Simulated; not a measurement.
# F6VHf, r2SCAN +U: a self-consistent calculation at fixed positions

Program: an electronic-structure code (development build), plane waves with its own PAW datasets. The cell matches entry 1532184 of the Crystallography Open Database, at 0.974 times its volume per atom.

## Input

Lengths are in Å, energies in eV and positions fractional. Keys for the starting density, mixing and convergence are left out.

```yaml
crystal:
  lattice:
    - [0.0, 3.98597319, 3.98597319]
    - [3.98597319, 0.0, 3.98597319]
    - [3.98597319, 3.98597319, 0.0]
  atoms:
    - { symbol: F, position: [0.24491, 0.24491, 0.75509] }
    - { symbol: F, position: [0.75509, 0.75509, 0.24491] }
    - { symbol: F, position: [0.75509, 0.24491, 0.24491] }
    - { symbol: F, position: [0.24491, 0.75509, 0.75509] }
    - { symbol: F, position: [0.24491, 0.75509, 0.24491] }
    - { symbol: F, position: [0.75509, 0.24491, 0.75509] }
    - { symbol: V, position: [0.5, 0.5, 0.5] }
    - { symbol: Hf, position: [0.0, 0.0, 0.0] }
kpoints:
  mp_grid: { grid: [4, 4, 4], shift: [0.0, 0.0, 0.0] }
magnetization:
  spin_polarized: true
scf:
  occupations: { method: cold, width: 0.1672 }
hamiltonian:
  pseudopotentials: { kind: paw }
  xc: r2scan
  hubbard:
    projectors: all-electron-ortho-atomic
    sites: [{ species: V, l: d, u_eff: 6.55 }]
basis:
  ecutwfc: 500
```

## Result

- Free energy: -23519.1172 eV per cell, -2939.8896 eV per atom (its zero depends on the PAW datasets)
- Energy extrapolated to zero smearing: -23519.1172 eV per cell
- Valence electrons: 81
- k-points at the start of the run: 8
- Spin: collinear
- Total spin moment of the cell: about 3.0 μB

Electrons near each atom are the smooth valence density's integral over a sphere (radii in Å: F 0.96, V 1.40, Hf 1.40). The spheres may overlap, only waves up to 11 Å⁻¹ are summed, and the values aren't ionic charges. The spin moments are the program's own, from other spheres that don't overlap.

| Atom | Electrons | Spin moment, μB |
|---|---|---|
| F 1 | 6.83 | 0.01 |
| F 2 | 6.83 | 0.01 |
| F 3 | 6.83 | 0.01 |
| F 4 | 6.83 | 0.01 |
| F 5 | 6.83 | 0.01 |
| F 6 | 6.83 | 0.01 |
| V 7 | 12.35 | 2.27 |
| Hf 8 | 24.83 | 0.01 |

Eigenvalues of the Hubbard occupation matrices (spin up; spin down):

- V 7 3d: 0.09 0.09 0.99 0.99 0.99; 0.02 0.02 0.02 0.08 0.08

Long-wave Fourier components of the smooth valence density, as its integral over the cell times exp(-iG·r), in electrons:

| h k l | d, Å | Re | Im |
|---|---|---|---|
| 0 0 1 | 4.603 | 12.0 | 0.00 |
| 0 1 0 | 4.603 | 12.0 | 0.00 |
| 1 0 0 | 4.603 | 12.0 | 0.00 |
| 1 1 1 | 4.603 | 12.0 | 0.00 |
| 0 1 1 | 3.986 | 42.1 | 0.00 |
| 1 0 1 | 3.986 | 42.1 | 0.00 |
| 1 1 0 | 3.986 | 42.1 | 0.00 |
| 0 1 -1 | 2.818 | 14.0 | 0.00 |
| 1 0 -1 | 2.818 | 14.0 | 0.00 |
| 1 1 2 | 2.818 | 14.0 | 0.00 |
| 1 2 1 | 2.818 | 14.0 | 0.00 |
| 1 -1 0 | 2.818 | 14.0 | 0.00 |
| 2 1 1 | 2.818 | 14.0 | 0.00 |
| 0 1 2 | 2.404 | 7.36 | 0.00 |

This state isn't known to be the ground state.
